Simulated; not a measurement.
# H6Si2O7, r2SCAN: a self-consistent calculation at fixed positions

Program: an electronic-structure code (development build), plane waves with its own PAW datasets. The cell is a known structure type with other elements put in, then strained and with its atoms displaced. It was generated, and needn't be a real material.

## Input

Lengths are in Å, energies in eV and positions fractional. Keys for the starting density, mixing and convergence are left out.

```yaml
crystal:
  lattice:
    - [4.765358, 3.041893, -0.022719]
    - [4.80075, -3.096079, -0.049079]
    - [1.839036, -0.029331, -4.618414]
  atoms:
    - { symbol: H, position: [0.081374, 0.141977, 0.942466] }
    - { symbol: H, position: [0.884194, 0.929693, 0.037886] }
    - { symbol: H, position: [0.326016, 0.900316, 0.409971] }
    - { symbol: H, position: [0.13342, 0.635623, 0.567695] }
    - { symbol: H, position: [0.645975, 0.133342, 0.578322] }
    - { symbol: H, position: [0.896198, 0.338243, 0.409358] }
    - { symbol: Si, position: [0.636645, 0.633874, 0.861006] }
    - { symbol: Si, position: [0.324305, 0.35315, 0.119289] }
    - { symbol: O, position: [0.301823, 0.302477, 0.894069] }
    - { symbol: O, position: [0.709515, 0.701112, 0.094816] }
    - { symbol: O, position: [0.495335, 0.126921, 0.279187] }
    - { symbol: O, position: [0.866947, 0.525051, 0.728805] }
    - { symbol: O, position: [0.524995, 0.870611, 0.683786] }
    - { symbol: O, position: [0.121104, 0.491546, 0.285199] }
    - { symbol: O, position: [0.481865, 0.494392, 0.00856] }
kpoints:
  mp_grid: { grid: [4, 4, 4], shift: [0.5, 0.0, 0.5] }
magnetization:
  spin_polarized: false
scf:
  occupations: { method: fermi_dirac }
  lower_state_search: "off"
hamiltonian:
  pseudopotentials: { kind: paw }
  xc: r2scan
basis:
  ecutwfc: 500
```

## Result

- Free energy: -5313.2210 eV per cell, -354.2147 eV per atom (its zero depends on the PAW datasets)
- Energy extrapolated to zero smearing: -5313.1102 eV per cell
- Valence electrons: 56
- k-points at the start of the run: 32
- Spin: not polarised

Electrons near each atom are the smooth valence density's integral over a sphere (radii in Å: H 0.66, Si 1.40, O 0.95). The spheres may overlap, only waves up to 11 Å⁻¹ are summed, and the values aren't ionic charges.

| Atom | Electrons |
|---|---|
| H 1 | 0.37 |
| H 2 | 0.36 |
| H 3 | 0.37 |
| H 4 | 0.32 |
| H 5 | 0.34 |
| H 6 | 0.37 |
| Si 7 | 13.17 |
| Si 8 | 14.01 |
| O 9 | 6.00 |
| O 10 | 5.65 |
| O 11 | 5.82 |
| O 12 | 6.05 |
| O 13 | 5.90 |
| O 14 | 6.00 |
| O 15 | 6.54 |

Long-wave Fourier components of the smooth valence density, as its integral over the cell times exp(-iG·r), in electrons:

| h k l | d, Å | Re | Im |
|---|---|---|---|
| 0 1 0 | 5.063 | -14.0 | -0.14 |
| 1 0 0 | 5.028 | -13.0 | 0.09 |
| 0 0 1 | 4.604 | 11.0 | -0.08 |
| 1 1 0 | 4.430 | -20.3 | 1.54 |
| 1 1 1 | 4.043 | 12.7 | 1.01 |
| 0 1 1 | 3.860 | -12.7 | -1.55 |
| 1 0 1 | 3.811 | -10.5 | -0.65 |
| 1 0 -1 | 3.092 | -2.11 | -0.26 |
| 0 1 -1 | 3.083 | -4.43 | -0.69 |
| 1 -1 0 | 3.069 | 3.84 | 0.56 |
| 1 2 1 | 2.757 | 0.92 | 1.07 |
| 2 1 1 | 2.728 | 0.54 | -0.67 |
| 1 1 -1 | 2.721 | -6.88 | 1.66 |
| 1 2 0 | 2.669 | 10.1 | -1.32 |

This state isn't known to be the ground state.
